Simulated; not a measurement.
# Th4Ga8, PBE: a self-consistent calculation at fixed positions

Program: an electronic-structure code (development build), plane waves with its own PAW datasets. The cell is strained, with displaced atoms. It was generated, and needn't be a real material.

## Input

Lengths are in Å, energies in eV and positions fractional. Keys for the starting density, mixing and convergence are left out.

```yaml
crystal:
  lattice:
    - [0.011597, 8.420914, -0.204622]
    - [4.159947, 0.005798, 0.028488]
    - [2.033554, 2.285246, -7.610753]
  atoms:
    - { symbol: Th, position: [0.99238, 0.936301, 0.020902] }
    - { symbol: Th, position: [0.517554, 0.047937, 0.969957] }
    - { symbol: Th, position: [0.383939, 0.25878, 0.489095] }
    - { symbol: Th, position: [0.856021, 0.253499, 0.500801] }
    - { symbol: Ga, position: [0.221132, 0.387468, 0.171528] }
    - { symbol: Ga, position: [0.722268, 0.391264, 0.154816] }
    - { symbol: Ga, position: [0.083185, 0.717505, 0.662938] }
    - { symbol: Ga, position: [0.59938, 0.696248, 0.692648] }
    - { symbol: Ga, position: [0.170418, 0.864119, 0.294549] }
    - { symbol: Ga, position: [0.68398, 0.863992, 0.31854] }
    - { symbol: Ga, position: [0.290872, 0.621074, 0.809699] }
    - { symbol: Ga, position: [0.800056, 0.589982, 0.803298] }
kpoints:
  mp_grid: { grid: [3, 5, 3], shift: [0.5, 0.5, 0.5] }
magnetization:
  spin_polarized: false
scf:
  occupations: { method: fermi_dirac }
  lower_state_search: "off"
hamiltonian:
  pseudopotentials: { kind: paw }
  xc: pbe
basis:
  ecutwfc: 420
```

## Result

- Free energy: -83203.3884 eV per cell, -6933.6157 eV per atom (its zero depends on the PAW datasets)
- Energy extrapolated to zero smearing: -83203.3105 eV per cell
- Valence electrons: 152
- k-points at the start of the run: 23
- Spin: not polarised

Electrons near each atom are the smooth valence density's integral over a sphere (radii in Å: Th 1.40, Ga 1.40). The spheres may overlap, only waves up to 11 Å⁻¹ are summed, and the values aren't ionic charges.

| Atom | Electrons |
|---|---|
| Th 1 | 8.56 |
| Th 2 | 8.54 |
| Th 3 | 8.47 |
| Th 4 | 8.55 |
| Ga 5 | 12.44 |
| Ga 6 | 12.41 |
| Ga 7 | 12.26 |
| Ga 8 | 12.57 |
| Ga 9 | 12.43 |
| Ga 10 | 12.39 |
| Ga 11 | 12.24 |
| Ga 12 | 12.59 |

Long-wave Fourier components of the smooth valence density, as its integral over the cell times exp(-iG·r), in electrons:

| h k l | d, Å | Re | Im |
|---|---|---|---|
| 1 0 0 | 8.008 | 1.13 | 4.15 |
| 0 0 1 | 7.567 | 1.77 | 1.00 |
| 1 0 1 | 6.619 | -3.06 | -3.51 |
| 1 0 -1 | 4.806 | 2.07 | 2.62 |
| 2 0 1 | 4.104 | -17.3 | 21.1 |
| 0 1 0 | 4.025 | -13.2 | 23.6 |
| 2 0 0 | 4.004 | -30.0 | -20.2 |
| 0 1 1 | 3.997 | -31.0 | -23.1 |
| 1 0 2 | 3.923 | -1.52 | -4.58 |
| 0 0 2 | 3.783 | -30.8 | -6.07 |
| 1 -1 0 | 3.711 | -0.61 | -6.67 |
| 1 1 1 | 3.710 | 4.02 | -0.14 |
| 1 1 0 | 3.491 | 1.80 | 4.26 |
| 1 -1 -1 | 3.457 | -2.54 | 0.61 |

This state isn't known to be the ground state.
